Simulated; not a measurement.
# Mo4Se8Ga, PBE: a self-consistent calculation at fixed positions

Program: an electronic-structure code (development build), plane waves with its own PAW datasets. The cell is a slab in vacuum. It was generated, and needn't be a real material.

## Input

Lengths are in Å, energies in eV and positions fractional. Keys for the starting density, mixing and convergence are left out.

```yaml
crystal:
  lattice:
    - [10.385079, 0.0, 0.0]
    - [0.392212, -7.494501, 0.0]
    - [0.0, 0.0, 19.2438413]
  atoms:
    - { symbol: Mo, position: [0.786609, 0.200198, 0.55825562] }
    - { symbol: Mo, position: [0.994875, 0.37943, 0.47232206] }
    - { symbol: Mo, position: [0.796021, 0.604975, 0.56095554] }
    - { symbol: Mo, position: [0.505518, 0.892724, 0.43904446] }
    - { symbol: Se, position: [0.032974, 0.658203, 0.55436079] }
    - { symbol: Se, position: [0.255492, 0.897091, 0.46725273] }
    - { symbol: Se, position: [0.037382, 0.127462, 0.54952699] }
    - { symbol: Se, position: [0.766488, 0.389852, 0.45803185] }
    - { symbol: Se, position: [0.547421, 0.654603, 0.54423941] }
    - { symbol: Se, position: [0.787188, 0.886692, 0.46632005] }
    - { symbol: Se, position: [0.541982, 0.120446, 0.5491792] }
    - { symbol: Se, position: [0.274397, 0.407717, 0.4482465] }
    - { symbol: Ga, position: [0.395778, 0.393869, 0.54628614] }
kpoints:
  mp_grid: { grid: [2, 3, 1], shift: [0.0, 0.5, 0.0] }
magnetization:
  spin_polarized: false
scf:
  occupations: { method: fermi_dirac }
hamiltonian:
  pseudopotentials: { kind: paw }
  xc: pbe
basis:
  ecutwfc: 420
efield:
  axis: 3
  dipole_correction: true
```

## Result

- Free energy: -67352.1563 eV per cell, -5180.9351 eV per atom (its zero depends on the PAW datasets)
- Energy extrapolated to zero smearing: -67351.8801 eV per cell
- Valence electrons: 197
- k-points at the start of the run: 4
- Spin: not polarised

Electrons near each atom are the smooth valence density's integral over a sphere (radii in Å: Mo 1.40, Se 1.40, Ga 1.40). The spheres may overlap, only waves up to 11 Å⁻¹ are summed, and the values aren't ionic charges.

| Atom | Electrons |
|---|---|
| Mo 1 | 12.42 |
| Mo 2 | 12.50 |
| Mo 3 | 12.39 |
| Mo 4 | 12.15 |
| Se 5 | 14.89 |
| Se 6 | 14.70 |
| Se 7 | 14.95 |
| Se 8 | 15.25 |
| Se 9 | 14.94 |
| Se 10 | 14.80 |
| Se 11 | 14.94 |
| Se 12 | 14.93 |
| Ga 13 | 11.97 |

Long-wave Fourier components of the smooth valence density, as the integral over the cell of the density times exp(-iG·r), in electrons:

| h k l | d, Å | Re | Im |
|---|---|---|---|
| 0 0 1 | 19.244 | -186 | 9.81 |
| 1 0 0 | 10.371 | -0.34 | 20.0 |
| 0 0 2 | 9.622 | 155 | -17.3 |
| 1 0 1 | 9.130 | -7.90 | -15.6 |
| 1 0 -1 | 9.130 | 7.94 | -21.5 |
| 0 1 0 | 7.495 | -10.9 | -7.50 |
| 1 0 2 | 7.054 | 14.7 | 9.84 |
| 1 0 -2 | 7.054 | -13.0 | 19.1 |
| 0 1 1 | 6.984 | 12.6 | 3.72 |
| 0 1 -1 | 6.984 | 7.61 | 10.6 |
| 0 0 3 | 6.415 | -110 | 20.8 |
| 1 1 0 | 6.231 | -10.2 | -8.53 |
| 1 -1 0 | 5.929 | -9.43 | 7.78 |
| 1 1 1 | 5.928 | 5.13 | 13.4 |

This state isn't known to be the ground state.
